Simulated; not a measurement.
# Cr2CaTeO6, r2SCAN: a self-consistent calculation at fixed positions

Program: an electronic-structure code (development build), plane waves with its own PAW datasets. The cell is a slab in vacuum. It was generated, and needn't be a real material.

## Input

Lengths are in Å, energies in eV and positions fractional. Keys for the starting density, mixing and convergence are left out.

```yaml
crystal:
  lattice:
    - [5.380634, 0.0, 0.0]
    - [2.626009, -4.722592, 0.0]
    - [0.0, 0.0, 20.2312005]
  atoms:
    - { symbol: Cr, position: [0.301092, 0.297647, 0.42014314] }
    - { symbol: Cr, position: [0.975815, 0.949104, 0.52656322] }
    - { symbol: Ca, position: [0.293821, 0.296801, 0.57985687] }
    - { symbol: Te, position: [0.632482, 0.619666, 0.47329326] }
    - { symbol: O, position: [0.782561, 0.314913, 0.4218891] }
    - { symbol: O, position: [0.479072, 0.465464, 0.52269577] }
    - { symbol: O, position: [0.471736, 0.936024, 0.5233026] }
    - { symbol: O, position: [0.795376, 0.765687, 0.42485988] }
    - { symbol: O, position: [0.314499, 0.777607, 0.42445161] }
    - { symbol: O, position: [0.946282, 0.464338, 0.52723067] }
kpoints:
  mp_grid: { grid: [4, 4, 1], shift: [0.0, 0.0, 0.0] }
magnetization:
  spin_polarized: false
scf:
  occupations: { method: fermi_dirac }
  lower_state_search: "off"
hamiltonian:
  pseudopotentials: { kind: paw }
  xc: r2scan
efield:
  axis: 3
  dipole_correction: true
  amplitude: 0.127
basis:
  ecutwfc: 500
```

## Result

- Free energy: -18976.6292 eV per cell, -1897.6629 eV per atom (its zero depends on the PAW datasets)
- Energy extrapolated to zero smearing: -18976.4628 eV per cell
- Valence electrons: 90
- k-points at the start of the run: 10
- Spin: not polarised

Electrons near each atom are the smooth valence density's integral over a sphere (radii in Å: Cr 1.40, Ca 1.40, Te 1.40, O 0.95). The spheres may overlap, only waves up to 11 Å⁻¹ are summed, and the values aren't ionic charges.

| Atom | Electrons |
|---|---|
| Cr 1 | 12.34 |
| Cr 2 | 12.49 |
| Ca 3 | 9.16 |
| Te 4 | 17.28 |
| O 5 | 5.77 |
| O 6 | 5.95 |
| O 7 | 5.87 |
| O 8 | 5.81 |
| O 9 | 5.75 |
| O 10 | 5.87 |

Long-wave Fourier components of the smooth valence density, as its integral over the cell times exp(-iG·r), in electrons:

| h k l | d, Å | Re | Im |
|---|---|---|---|
| 0 0 1 | 20.231 | -83.5 | -7.93 |
| 0 0 2 | 10.116 | 66.0 | 13.2 |
| 0 0 3 | 6.744 | -42.4 | -14.0 |
| 0 0 4 | 5.058 | 18.7 | 9.95 |
| 0 1 0 | 4.723 | -9.72 | -0.37 |
| 1 0 0 | 4.702 | -7.43 | -1.42 |
| 1 1 0 | 4.648 | -5.30 | -4.45 |
| 0 1 1 | 4.599 | 10.5 | 2.26 |
| 0 1 -1 | 4.599 | 7.20 | -4.20 |
| 1 0 1 | 4.580 | 8.86 | 3.16 |
| 1 0 -1 | 4.580 | 4.71 | -2.92 |
| 1 1 1 | 4.530 | 1.16 | 5.48 |
| 1 1 -1 | 4.530 | 6.87 | 4.54 |
| 0 1 2 | 4.279 | -9.50 | -1.46 |

This state isn't known to be the ground state.
